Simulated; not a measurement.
# Zr2Ti2As2, PBE0: a self-consistent calculation at fixed positions

Program: an electronic-structure code (development build), plane waves with its own PAW datasets. The cell is strained, with displaced atoms. It was generated, and needn't be a real material.

## Input

Lengths are in Å, energies in eV and positions fractional. Keys for the starting density, mixing and convergence are left out.

```yaml
crystal:
  lattice:
    - [-0.008829, 3.748054, -0.008217]
    - [3.753623, -0.008829, -0.001518]
    - [1.875358, 1.885647, -7.339]
  atoms:
    - { symbol: Zr, position: [0.318415, 0.321047, 0.358431] }
    - { symbol: Zr, position: [0.678281, 0.682738, 0.645264] }
    - { symbol: Ti, position: [0.492237, 0.005185, 0.00949], spin: 1.0 }
    - { symbol: Ti, position: [0.00704, 0.515039, 0.002847], spin: 1.0 }
    - { symbol: As, position: [0.143222, 0.133787, 0.737398] }
    - { symbol: As, position: [0.855591, 0.869254, 0.261632] }
kpoints:
  mp_grid: { grid: [5, 5, 3], shift: [0, 0, 0] }
magnetization:
  spin_polarized: true
scf:
  occupations: { method: fermi_dirac }
hamiltonian:
  pseudopotentials: { kind: paw }
  xc: pbe0
basis:
  ecutwfc: 420
```

## Result

- Free energy: -23091.1185 eV per cell, -3848.5197 eV per atom (its zero depends on the PAW datasets)
- Energy extrapolated to zero smearing: -23091.1112 eV per cell
- Valence electrons: 78
- k-points at the start of the run: 38
- Spin: collinear
- Total spin moment of the cell: about 0.0 μB

Electrons near each atom are the smooth valence density's integral over a sphere (radii in Å: Zr 1.40, Ti 1.40, As 1.40). The spheres may overlap, only waves up to 11 Å⁻¹ are summed, and the values aren't ionic charges. The spin moments are the program's own, from other spheres that don't overlap.

| Atom | Electrons | Spin moment, μB |
|---|---|---|
| Zr 1 | 10.09 | 0.00 |
| Zr 2 | 10.08 | 0.00 |
| Ti 3 | 11.14 | 0.45 |
| Ti 4 | 11.13 | -0.46 |
| As 5 | 14.52 | 0.00 |
| As 6 | 14.57 | 0.00 |

Long-wave Fourier components of the smooth valence density, as its integral over the cell times exp(-iG·r), in electrons:

| h k l | d, Å | Re | Im |
|---|---|---|---|
| 0 0 1 | 7.334 | 6.68 | -0.70 |
| 0 0 2 | 3.667 | -8.79 | -1.38 |
| 0 1 1 | 3.637 | 8.84 | 0.24 |
| 0 1 0 | 3.636 | 9.02 | 0.46 |
| 1 0 1 | 3.635 | 10.0 | -0.31 |
| 1 0 0 | 3.627 | 7.65 | -0.80 |
| 1 0 2 | 2.981 | -3.33 | -0.35 |
| 0 1 2 | 2.979 | -4.30 | -0.49 |
| 0 1 -1 | 2.976 | -4.53 | 0.97 |
| 1 0 -1 | 2.968 | -5.36 | -0.75 |
| 1 -1 0 | 2.659 | 15.6 | -0.40 |
| 1 1 1 | 2.646 | 15.5 | 1.12 |
| 1 -1 1 | 2.501 | -18.1 | -0.41 |
| 1 -1 -1 | 2.497 | -20.4 | -1.51 |

This state isn't known to be the ground state.
